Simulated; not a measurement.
# Ba2P2O6Mg, PBE: a self-consistent calculation at fixed positions

Program: an electronic-structure code (development build), plane waves with its own PAW datasets. The cell is a known structure type with other elements put in, then strained and with its atoms displaced. It was generated, and needn't be a real material.

## Input

Lengths are in Å, energies in eV and positions fractional. Keys for the starting density, mixing and convergence are left out.

```yaml
crystal:
  lattice:
    - [2.821098, 4.893299, 0.053452]
    - [-2.890596, 4.933424, -0.127666]
    - [0.209832, -3.319734, 5.946967]
  atoms:
    - { symbol: Ba, position: [0.223084, 0.231113, 0.671729] }
    - { symbol: Ba, position: [0.79577, 0.774437, 0.326837] }
    - { symbol: P, position: [0.415971, 0.402029, 0.227895] }
    - { symbol: P, position: [0.579057, 0.599655, 0.775988] }
    - { symbol: O, position: [0.268912, 0.686132, 0.227742] }
    - { symbol: O, position: [0.25854, 0.275127, 0.232935] }
    - { symbol: O, position: [0.710334, 0.258307, 0.230878] }
    - { symbol: O, position: [0.757092, 0.297013, 0.777058] }
    - { symbol: O, position: [0.30988, 0.740366, 0.778415] }
    - { symbol: O, position: [0.747267, 0.74438, 0.773463] }
    - { symbol: Mg, position: [0.016077, 0.990343, 0.990578] }
kpoints:
  mp_grid: { grid: [4, 4, 3], shift: [0.5, 0.5, 0.5] }
magnetization:
  spin_polarized: false
scf:
  occupations: { method: fermi_dirac }
  lower_state_search: "off"
hamiltonian:
  pseudopotentials: { kind: paw }
  xc: pbe
basis:
  ecutwfc: 420
```

## Result

- Free energy: -18740.6631 eV per cell, -1703.6966 eV per atom (its zero depends on the PAW datasets)
- Energy extrapolated to zero smearing: -18740.5828 eV per cell
- Valence electrons: 76
- k-points at the start of the run: 24
- Spin: not polarised

Electrons near each atom are the smooth valence density's integral over a sphere (radii in Å: Ba 1.40, P 1.39, O 0.95, Mg 1.40). The spheres may overlap, only waves up to 11 Å⁻¹ are summed, and the values aren't ionic charges.

| Atom | Electrons |
|---|---|
| Ba 1 | 7.41 |
| Ba 2 | 7.42 |
| P 3 | 10.46 |
| P 4 | 9.88 |
| O 5 | 6.01 |
| O 6 | 6.01 |
| O 7 | 5.97 |
| O 8 | 5.89 |
| O 9 | 6.14 |
| O 10 | 5.86 |
| Mg 11 | 8.91 |

Long-wave Fourier components of the smooth valence density, as its integral over the cell times exp(-iG·r), in electrons:

| h k l | d, Å | Re | Im |
|---|---|---|---|
| 0 0 1 | 5.913 | 8.00 | 0.41 |
| 1 0 0 | 4.785 | 1.27 | -0.75 |
| 1 1 -1 | 4.752 | -1.26 | -0.82 |
| 0 1 0 | 4.703 | -0.63 | 0.35 |
| 0 1 -1 | 4.449 | 10.3 | -0.53 |
| 1 1 0 | 4.271 | 9.74 | 0.45 |
| 1 0 -1 | 4.208 | 9.47 | -0.84 |
| 1 0 1 | 3.369 | 0.54 | -0.15 |
| 1 1 -2 | 3.316 | 1.01 | -2.18 |
| 0 1 1 | 3.209 | 0.46 | 2.16 |
| 0 1 -2 | 2.974 | 21.3 | -0.37 |
| 0 0 2 | 2.956 | -24.9 | 1.95 |
| 1 1 1 | 2.857 | 21.4 | -0.67 |
| 1 2 -1 | 2.857 | 9.25 | -0.36 |

This state isn't known to be the ground state.
